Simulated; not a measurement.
# Ti2Ge2Er2, r2SCAN: a self-consistent calculation at fixed positions

Program: an electronic-structure code (development build), plane waves with its own PAW datasets. The cell is a known structure type with other elements put in, at an estimated volume. It was generated, and needn't be a real material.

## Input

Lengths are in Å, energies in eV and positions fractional. Keys for the starting density, mixing and convergence are left out.

```yaml
crystal:
  lattice:
    - [4.03302128, 0.0, 0.0]
    - [0.0, 4.03302128, 0.0]
    - [0.0, 0.0, 7.62369778]
  atoms:
    - { symbol: Ti, position: [0.75, 0.25, 0.0] }
    - { symbol: Ti, position: [0.25, 0.75, 0.0] }
    - { symbol: Ge, position: [0.25, 0.25, 0.247] }
    - { symbol: Ge, position: [0.75, 0.75, 0.753] }
    - { symbol: Er, position: [0.25, 0.25, 0.656] }
    - { symbol: Er, position: [0.75, 0.75, 0.344] }
kpoints:
  mp_grid: { grid: [5, 5, 3], shift: [0.5, 0.5, 0.5] }
magnetization:
  spin_polarized: false
scf:
  occupations: { method: fermi_dirac }
  lower_state_search: standard
hamiltonian:
  pseudopotentials: { kind: paw }
  xc: r2scan
basis:
  ecutwfc: 500
```

## Result

- Free energy: -37812.1033 eV per cell, -6302.0172 eV per atom (its zero depends on the PAW datasets)
- Energy extrapolated to zero smearing: -37811.6701 eV per cell
- Valence electrons: 96
- k-points at the start of the run: 38 (the crystal's symmetry wasn't imposed)
- Spin: not polarised

Electrons near each atom are the smooth valence density's integral over a sphere (radii in Å: Ti 1.40, Ge 1.40, Er 1.40). The spheres may overlap, only waves up to 11 Å⁻¹ are summed, and the values aren't ionic charges.

| Atom | Electrons |
|---|---|
| Ti 1 | 10.87 |
| Ti 2 | 10.87 |
| Ge 3 | 13.18 |
| Ge 4 | 13.18 |
| Er 5 | 19.99 |
| Er 6 | 19.99 |

Long-wave Fourier components of the smooth valence density, as its integral over the cell times exp(-iG·r), in electrons:

| h k l | d, Å | Re | Im |
|---|---|---|---|
| 0 0 1 | 7.624 | -0.13 | 0.00 |
| 0 0 2 | 3.812 | -17.6 | 0.00 |
| 0 1 1 | 3.565 | 5.35 | 0.00 |
| 0 1 -1 | 3.565 | -5.35 | 0.00 |
| 1 0 1 | 3.565 | 5.34 | 0.00 |
| 1 0 -1 | 3.565 | -5.35 | 0.00 |
| 1 1 0 | 2.852 | -33.2 | 0.00 |
| 1 -1 0 | 2.852 | 33.2 | 0.00 |
| 0 1 2 | 2.770 | -26.0 | 0.00 |
| 0 1 -2 | 2.770 | 26.0 | 0.00 |
| 1 0 2 | 2.770 | -26.0 | 0.00 |
| 1 0 -2 | 2.770 | 26.0 | 0.00 |
| 1 1 1 | 2.671 | 27.7 | 0.00 |
| 1 1 -1 | 2.671 | 27.7 | 0.00 |

This state isn't known to be the ground state.
